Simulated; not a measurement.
# F6BHg, r2SCAN: a self-consistent calculation at fixed positions

Program: an electronic-structure code (development build), plane waves with its own PAW datasets. The cell is a known structure type with other elements put in, then strained and with its atoms displaced. It was generated, and needn't be a real material.

## Input

Lengths are in Å, energies in eV and positions fractional. Keys for the starting density, mixing and convergence are left out.

```yaml
crystal:
  lattice:
    - [3.323764, 2.029369, 2.322306]
    - [-3.240563, 2.067977, 2.160143]
    - [0.075037, -4.035582, 2.186417]
  atoms:
    - { symbol: F, position: [0.253652, 0.907899, 0.236424] }
    - { symbol: F, position: [0.242131, 0.226575, 0.873998] }
    - { symbol: F, position: [0.957307, 0.176908, 0.237935] }
    - { symbol: F, position: [0.725907, 0.072563, 0.752238] }
    - { symbol: F, position: [0.071307, 0.7435, 0.757001] }
    - { symbol: F, position: [0.765028, 0.759691, 0.088325] }
    - { symbol: B, position: [0.011605, 0.956004, 0.980271] }
    - { symbol: Hg, position: [0.475126, 0.521669, 0.500045] }
kpoints:
  mp_grid: { grid: [4, 4, 4], shift: [0.0, 0.5, 0.0] }
magnetization:
  spin_polarized: false
scf:
  occupations: { method: gaussian, width: 0.0598 }
  lower_state_search: "off"
hamiltonian:
  pseudopotentials: { kind: paw }
  xc: r2scan
basis:
  ecutwfc: 500
```

## Result

- Free energy: -18836.9036 eV per cell, -2354.6130 eV per atom (its zero depends on the PAW datasets)
- Energy extrapolated to zero smearing: -18836.8943 eV per cell
- Valence electrons: 65
- k-points at the start of the run: 32
- Spin: not polarised

Electrons near each atom are the smooth valence density's integral over a sphere (radii in Å: F 0.96, B 1.15, Hg 1.40). The spheres may overlap, only waves up to 11 Å⁻¹ are summed, and the values aren't ionic charges.

| Atom | Electrons |
|---|---|
| F 1 | 6.75 |
| F 2 | 6.67 |
| F 3 | 6.79 |
| F 4 | 6.66 |
| F 5 | 6.92 |
| F 6 | 6.75 |
| B 7 | 5.57 |
| Hg 8 | 18.01 |

Long-wave Fourier components of the smooth valence density, as its integral over the cell times exp(-iG·r), in electrons:

| h k l | d, Å | Re | Im |
|---|---|---|---|
| 1 0 0 | 4.465 | -2.23 | -3.69 |
| 0 0 1 | 4.451 | -2.74 | 1.48 |
| 0 1 0 | 4.303 | 0.96 | 3.90 |
| 0 1 -1 | 3.468 | 14.5 | 1.30 |
| 1 0 -1 | 3.431 | 16.3 | 3.45 |
| 1 -1 0 | 3.279 | 17.1 | 3.20 |
| 1 1 0 | 2.945 | 12.7 | 1.76 |
| 1 0 1 | 2.932 | 13.9 | 1.29 |
| 0 1 1 | 2.819 | 15.6 | -2.15 |
| 1 1 -1 | 2.787 | -1.28 | 2.89 |
| 1 -1 1 | 2.694 | -1.08 | -6.57 |
| 1 -1 -1 | 2.590 | -3.76 | -1.74 |
| 2 0 0 | 2.233 | -1.47 | 0.81 |
| 0 0 2 | 2.225 | -5.88 | -0.34 |

This state isn't known to be the ground state.
